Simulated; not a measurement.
# Ba2Zn2TlSO2, PBE: a self-consistent calculation at fixed positions

Program: an electronic-structure code (development build), plane waves with its own PAW datasets. The cell is a crystal's, with a point defect. It was generated, and needn't be a real material.

## Input

Lengths are in Å, energies in eV and positions fractional. Keys for the starting density, mixing and convergence are left out.

```yaml
crystal:
  lattice:
    - [3.889186, 0.213015, -0.059359]
    - [1.599036, -6.428345, 0.247488]
    - [0.091656, 0.263819, -6.301333]
  atoms:
    - { symbol: Ba, position: [0.406571, 0.217234, 0.758152] }
    - { symbol: Ba, position: [0.603213, 0.779208, 0.235508] }
    - { symbol: Zn, position: [0.100552, 0.784643, 0.766315] }
    - { symbol: Zn, position: [0.891271, 0.187485, 0.243172] }
    - { symbol: Tl, position: [0.690816, 0.633369, 0.748614] }
    - { symbol: S, position: [0.312875, 0.378788, 0.226219] }
    - { symbol: O, position: [0.996288, 0.998687, 0.994005] }
    - { symbol: O, position: [0.009183, 0.002538, 0.500664] }
kpoints:
  mp_grid: { grid: [5, 3, 3], shift: [0.5, 0.5, 0.5] }
magnetization:
  spin_polarized: false
scf:
  occupations: { method: fermi_dirac }
  lower_state_search: "off"
hamiltonian:
  pseudopotentials: { kind: paw }
  xc: pbe
basis:
  ecutwfc: 420
```

## Result

- Free energy: -32019.8796 eV per cell, -4002.4850 eV per atom (its zero depends on the PAW datasets)
- Energy extrapolated to zero smearing: -32019.8136 eV per cell
- Valence electrons: 75
- k-points at the start of the run: 23
- Spin: not polarised

Electrons near each atom are the smooth valence density's integral over a sphere (radii in Å: Ba 1.40, Zn 1.40, Tl 1.40, S 1.32, O 0.95). The spheres may overlap, only waves up to 11 Å⁻¹ are summed, and the values aren't ionic charges.

| Atom | Electrons |
|---|---|
| Ba 1 | 7.43 |
| Ba 2 | 7.41 |
| Zn 3 | 12.36 |
| Zn 4 | 11.68 |
| Tl 5 | 11.89 |
| S 6 | 5.42 |
| O 7 | 5.66 |
| O 8 | 5.55 |

Long-wave Fourier components of the smooth valence density, as its integral over the cell times exp(-iG·r), in electrons:

| h k l | d, Å | Re | Im |
|---|---|---|---|
| 0 1 0 | 6.490 | 9.77 | 5.32 |
| 0 0 1 | 6.283 | 3.25 | 6.36 |
| 0 1 -1 | 4.711 | 17.5 | 5.21 |
| 0 1 1 | 4.340 | -17.3 | -4.20 |
| 1 0 0 | 3.822 | 12.5 | 4.93 |
| 1 1 0 | 3.607 | 13.3 | -2.37 |
| 1 0 1 | 3.336 | 5.88 | -1.55 |
| 0 2 0 | 3.245 | -12.5 | -7.16 |
| 1 0 -1 | 3.200 | -5.06 | 1.00 |
| 0 0 2 | 3.142 | -25.0 | 0.09 |
| 1 1 -1 | 3.130 | 6.19 | 4.38 |
| 1 1 1 | 3.127 | -5.28 | -1.88 |
| 1 -1 0 | 3.050 | 15.2 | -1.16 |
| 0 2 -1 | 2.984 | -4.12 | 3.07 |

This state isn't known to be the ground state.
